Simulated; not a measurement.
# Ca2Mg4Bi4, PBE: a self-consistent calculation at fixed positions

Program: an electronic-structure code (development build), plane waves with its own PAW datasets. The cell is strained, with displaced atoms. It was generated, and needn't be a real material.

## Input

Lengths are in Å, energies in eV and positions fractional. Keys for the starting density, mixing and convergence are left out.

```yaml
crystal:
  lattice:
    - [7.154777, 3.963078, 0.037279]
    - [-2.457707, 4.089139, -0.027288]
    - [0.052292, -0.020847, 7.485472]
  atoms:
    - { symbol: Ca, position: [0.026037, 0.959686, 0.037217] }
    - { symbol: Ca, position: [0.506251, 0.522281, 0.028151] }
    - { symbol: Mg, position: [0.156459, 0.482741, 0.626541] }
    - { symbol: Mg, position: [0.660107, 0.966011, 0.625565] }
    - { symbol: Mg, position: [0.347087, 0.931304, 0.37549] }
    - { symbol: Mg, position: [0.832085, 0.512701, 0.350184] }
    - { symbol: Bi, position: [0.17052, 0.481824, 0.259322] }
    - { symbol: Bi, position: [0.625359, 1.9e-05, 0.292947] }
    - { symbol: Bi, position: [0.344427, 0.013772, 0.743742] }
    - { symbol: Bi, position: [0.832724, 0.481169, 0.705618] }
kpoints:
  mp_grid: { grid: [3, 4, 3], shift: [0.5, 0.0, 0.5] }
magnetization:
  spin_polarized: false
scf:
  occupations: { method: methfessel_paxton, width: 0.0139 }
  lower_state_search: "off"
hamiltonian:
  pseudopotentials: { kind: paw }
  xc: pbe
basis:
  ecutwfc: 420
```

## Result

- Free energy: -60917.7964 eV per cell, -6091.7796 eV per atom (its zero depends on the PAW datasets)
- Energy extrapolated to zero smearing: -60917.7964 eV per cell
- Valence electrons: 120
- k-points at the start of the run: 19
- Spin: not polarised

Electrons near each atom are the smooth valence density's integral over a sphere (radii in Å: Ca 1.40, Mg 1.40, Bi 1.40). The spheres may overlap, only waves up to 11 Å⁻¹ are summed, and the values aren't ionic charges.

| Atom | Electrons |
|---|---|
| Ca 1 | 8.35 |
| Ca 2 | 8.37 |
| Mg 3 | 8.98 |
| Mg 4 | 9.15 |
| Mg 5 | 9.26 |
| Mg 6 | 8.98 |
| Bi 7 | 13.15 |
| Bi 8 | 13.24 |
| Bi 9 | 13.08 |
| Bi 10 | 13.11 |

Long-wave Fourier components of the smooth valence density, as its integral over the cell times exp(-iG·r), in electrons:

| h k l | d, Å | Re | Im |
|---|---|---|---|
| 1 0 0 | 8.174 | -4.65 | -2.30 |
| 0 0 1 | 7.485 | -16.4 | -4.30 |
| 1 0 1 | 5.545 | -0.41 | -3.45 |
| 1 0 -1 | 5.496 | 2.90 | -5.97 |
| 0 1 0 | 4.768 | -0.93 | 4.36 |
| 1 -1 0 | 4.183 | -26.5 | 0.75 |
| 2 0 0 | 4.087 | -14.8 | -3.58 |
| 1 1 0 | 4.056 | -27.0 | -5.03 |
| 0 1 -1 | 4.042 | -4.14 | -1.80 |
| 0 1 1 | 4.001 | 3.37 | 1.29 |
| 0 0 2 | 3.742 | -26.7 | -5.45 |
| 1 -1 1 | 3.674 | 39.5 | -4.40 |
| 1 -1 -1 | 3.629 | 14.2 | -5.15 |
| 2 0 1 | 3.600 | 8.19 | -6.20 |

This state isn't known to be the ground state.
